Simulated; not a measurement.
# Lu2Si2Au2, HSE06: a self-consistent calculation at fixed positions

Program: an electronic-structure code (development build), plane waves with its own PAW datasets. The cell matches entry 1510227 of the Crystallography Open Database, at 0.981 times its volume per atom.

## Input

Lengths are in Å, energies in eV and positions fractional. Keys for the starting density, mixing and convergence are left out.

```yaml
crystal:
  lattice:
    - [2.120062, 3.672055, 0.0]
    - [-2.120062, 3.672055, 0.0]
    - [0.0, 0.0, 7.10596]
  atoms:
    - { symbol: Lu, position: [0.0, 0.0, 0.0] }
    - { symbol: Lu, position: [0.0, 0.0, 0.5] }
    - { symbol: Si, position: [0.3333, 0.3334, 0.295] }
    - { symbol: Si, position: [0.3334, 0.3333, 0.705] }
    - { symbol: Au, position: [0.6667, 0.6666, 0.222] }
    - { symbol: Au, position: [0.6666, 0.6667, 0.778] }
kpoints:
  mp_grid: { grid: [3, 3, 2], shift: [0, 0, 0] }
magnetization:
  spin_polarized: false
scf:
  occupations: { method: fermi_dirac }
hamiltonian:
  pseudopotentials: { kind: paw }
  xc: hse06
basis:
  ecutwfc: 420
```

## Result

The hybrid ran on the mesh above. Its free energy and density were then corrected to a 5×5×3 mesh, by adding the change that a PBE run showed between the two meshes.

- Free energy: -57046.2535 eV per cell, -9507.7089 eV per atom (its zero depends on the PAW datasets)
- Valence electrons: 96
- k-points at the start of the run: 8
- Spin: not polarised

Electrons near each atom are the smooth valence density's integral over a sphere (radii in Å: Lu 1.40, Si 1.40, Au 1.40). The spheres may overlap, only waves up to 11 Å⁻¹ are summed, and the values aren't ionic charges.

| Atom | Electrons |
|---|---|
| Lu 1 | 22.89 |
| Lu 2 | 22.97 |
| Si 3 | 3.59 |
| Si 4 | 3.59 |
| Au 5 | 18.18 |
| Au 6 | 18.18 |

Long-wave Fourier components of the smooth valence density, as the integral over the cell of the density times exp(-iG·r), in electrons:

| h k l | d, Å | Re | Im |
|---|---|---|---|
| 0 0 1 | 7.106 | 4.25 | 0.00 |
| 0 1 0 | 3.672 | 22.7 | 20.7 |
| 1 0 0 | 3.672 | 22.7 | 20.7 |
| 1 1 0 | 3.672 | 22.7 | -20.7 |
| 0 0 2 | 3.553 | 9.85 | 0.00 |
| 0 1 1 | 3.262 | -1.83 | 4.51 |
| 0 1 -1 | 3.262 | -1.82 | 4.50 |
| 1 0 1 | 3.262 | -1.82 | 4.50 |
| 1 0 -1 | 3.262 | -1.83 | 4.51 |
| 1 1 1 | 3.262 | -1.82 | -4.50 |
| 1 1 -1 | 3.262 | -1.82 | -4.50 |
| 0 1 2 | 2.553 | 40.6 | -15.2 |
| 0 1 -2 | 2.553 | 40.7 | -15.2 |
| 1 0 2 | 2.553 | 40.7 | -15.2 |

This state isn't known to be the ground state.
